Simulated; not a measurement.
# Ru2FeGeS4, a composed functional: a self-consistent calculation at fixed positions

Program: an electronic-structure code (development build), plane waves with its own PAW datasets. The cell is a known structure type with other elements put in, then strained and with its atoms displaced. It was generated, and needn't be a real material.

## Input

Lengths are in Å, energies in eV and positions fractional. Keys for the starting density, mixing and convergence are left out.

```yaml
crystal:
  lattice:
    - [0.012883, 5.281644, 0.025854]
    - [5.349086, 0.012883, 0.008166]
    - [2.672926, 2.621749, -5.272301]
  atoms:
    - { symbol: Ru, position: [0.733464, 0.252316, 0.507455] }
    - { symbol: Ru, position: [0.253429, 0.757598, 0.505808] }
    - { symbol: Fe, position: [0.965961, 0.99853, 0.000702] }
    - { symbol: Ge, position: [0.468261, 0.498456, 0.002727] }
    - { symbol: S, position: [0.11924, 0.131344, 0.24794] }
    - { symbol: S, position: [0.861314, 0.389718, 0.733226] }
    - { symbol: S, position: [0.638717, 0.632679, 0.217669] }
    - { symbol: S, position: [0.3956, 0.858108, 0.772118] }
kpoints:
  mp_grid: { grid: [4, 4, 4], shift: [0.5, 0.0, 0.0] }
magnetization:
  spin_polarized: false
scf:
  occupations: { method: fermi_dirac }
  lower_state_search: "off"
hamiltonian:
  pseudopotentials: { kind: paw }
  xc: { exchange: r2scan, correlation: pbesol }
basis:
  ecutwfc: 500
```

## Result

- Free energy: -24228.1022 eV per cell, -3028.5128 eV per atom (its zero depends on the PAW datasets)
- Energy extrapolated to zero smearing: -24227.9768 eV per cell
- Valence electrons: 86
- k-points at the start of the run: 32
- Spin: not polarised

Electrons near each atom are the smooth valence density's integral over a sphere (radii in Å: Ru 1.40, Fe 1.40, Ge 1.40, S 1.32). The spheres may overlap, only waves up to 11 Å⁻¹ are summed, and the values aren't ionic charges.

| Atom | Electrons |
|---|---|
| Ru 1 | 15.39 |
| Ru 2 | 15.11 |
| Fe 3 | 15.69 |
| Ge 4 | 13.54 |
| S 5 | 5.61 |
| S 6 | 5.67 |
| S 7 | 5.67 |
| S 8 | 5.82 |

Long-wave Fourier components of the smooth valence density, as its integral over the cell times exp(-iG·r), in electrons:

| h k l | d, Å | Re | Im |
|---|---|---|---|
| 0 0 1 | 5.289 | 0.51 | 0.88 |
| 0 1 0 | 4.779 | 1.99 | 0.67 |
| 0 1 1 | 4.768 | 1.42 | 0.83 |
| 1 0 0 | 4.744 | 0.20 | 1.61 |
| 1 0 1 | 4.707 | 1.84 | -0.35 |
| 1 1 1 | 3.767 | 0.07 | 5.06 |
| 1 -1 0 | 3.749 | 0.32 | 3.31 |
| 1 1 0 | 3.082 | 40.1 | -6.04 |
| 1 -1 -1 | 3.066 | 40.9 | 17.3 |
| 1 1 2 | 3.055 | 39.8 | 13.1 |
| 1 -1 1 | 3.052 | 40.8 | -5.77 |
| 0 1 -1 | 2.948 | 1.96 | 1.13 |
| 1 0 -1 | 2.946 | 2.54 | 1.15 |
| 0 1 2 | 2.940 | 1.96 | 1.43 |

This state isn't known to be the ground state.
